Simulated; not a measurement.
# Na2Cr2S4, r2SCAN +U: a self-consistent calculation at fixed positions

Program: an electronic-structure code (development build), plane waves with its own PAW datasets. The cell is a known structure type with other elements put in, at an estimated volume. It was generated, and needn't be a real material.

## Input

Lengths are in Å, energies in eV and positions fractional. Keys for the starting density, mixing and convergence are left out.

```yaml
crystal:
  lattice:
    - [3.63496394, 6.29593052, 0.0]
    - [-1.81748197, 3.14796526, 0.0]
    - [0.0, -2.09864351, 6.56974754]
  atoms:
    - { symbol: Na, position: [0.25, 0.5, 0.5] }
    - { symbol: Na, position: [0.75, 0.5, 0.5] }
    - { symbol: Cr, position: [0.0, 0.0, 0.0] }
    - { symbol: Cr, position: [0.5, 0.0, 0.0] }
    - { symbol: S, position: [0.13275, 0.2655, 0.7965] }
    - { symbol: S, position: [0.63275, 0.2655, 0.7965] }
    - { symbol: S, position: [0.36725, 0.7345, 0.2035] }
    - { symbol: S, position: [0.86725, 0.7345, 0.2035] }
kpoints:
  mp_grid: { grid: [3, 6, 3], shift: [0.0, 0.5, 0.0] }
magnetization:
  spin_polarized: true
scf:
  occupations: { method: fermi_dirac, width: 0.0169 }
hamiltonian:
  pseudopotentials: { kind: paw }
  xc: r2scan
  hubbard:
    projectors: all-electron-ortho-atomic
    sites: [{ species: Cr, l: d, u_eff: 5.43 }]
basis:
  ecutwfc: 500
```

## Result

- Free energy: -13370.4449 eV per cell, -1671.3056 eV per atom (its zero depends on the PAW datasets)
- Energy extrapolated to zero smearing: -13370.4449 eV per cell
- Valence electrons: 70
- k-points at the start of the run: 27
- Spin: collinear
- Total spin moment of the cell: about 6.0 μB

Electrons near each atom are the smooth valence density's integral over a sphere (radii in Å: Na 1.40, Cr 1.40, S 1.32). The spheres may overlap, only waves up to 11 Å⁻¹ are summed, and the values aren't ionic charges. The spin moments are the program's own, from other spheres that don't overlap.

| Atom | Electrons | Spin moment, μB |
|---|---|---|
| Na 1 | 8.28 | -0.01 |
| Na 2 | 8.28 | -0.01 |
| Cr 3 | 13.09 | 3.30 |
| Cr 4 | 13.09 | 3.30 |
| S 5 | 5.42 | -0.26 |
| S 6 | 5.42 | -0.26 |
| S 7 | 5.42 | -0.26 |
| S 8 | 5.42 | -0.26 |

Long-wave Fourier components of the smooth valence density, as its integral over the cell times exp(-iG·r), in electrons:

| h k l | d, Å | Re | Im |
|---|---|---|---|
| 0 0 1 | 6.570 | 14.7 | 0.00 |
| 0 0 2 | 3.285 | 23.1 | 0.00 |
| 2 0 0 | 3.109 | 4.42 | 0.00 |
| 0 1 0 | 3.109 | 4.42 | 0.00 |
| 2 1 -1 | 3.109 | 4.42 | 0.00 |
| 2 0 -1 | 2.999 | 21.4 | 0.00 |
| 0 1 -1 | 2.999 | 21.4 | 0.00 |
| 2 1 0 | 2.999 | 21.4 | 0.00 |
| 2 0 1 | 2.653 | 37.4 | 0.00 |
| 2 1 -2 | 2.653 | 37.4 | 0.00 |
| 0 1 1 | 2.653 | 37.4 | 0.00 |
| 2 0 -2 | 2.460 | 0.75 | 0.00 |
| 0 1 -2 | 2.460 | 0.75 | 0.00 |
| 2 1 1 | 2.460 | 0.75 | 0.00 |

This state isn't known to be the ground state.
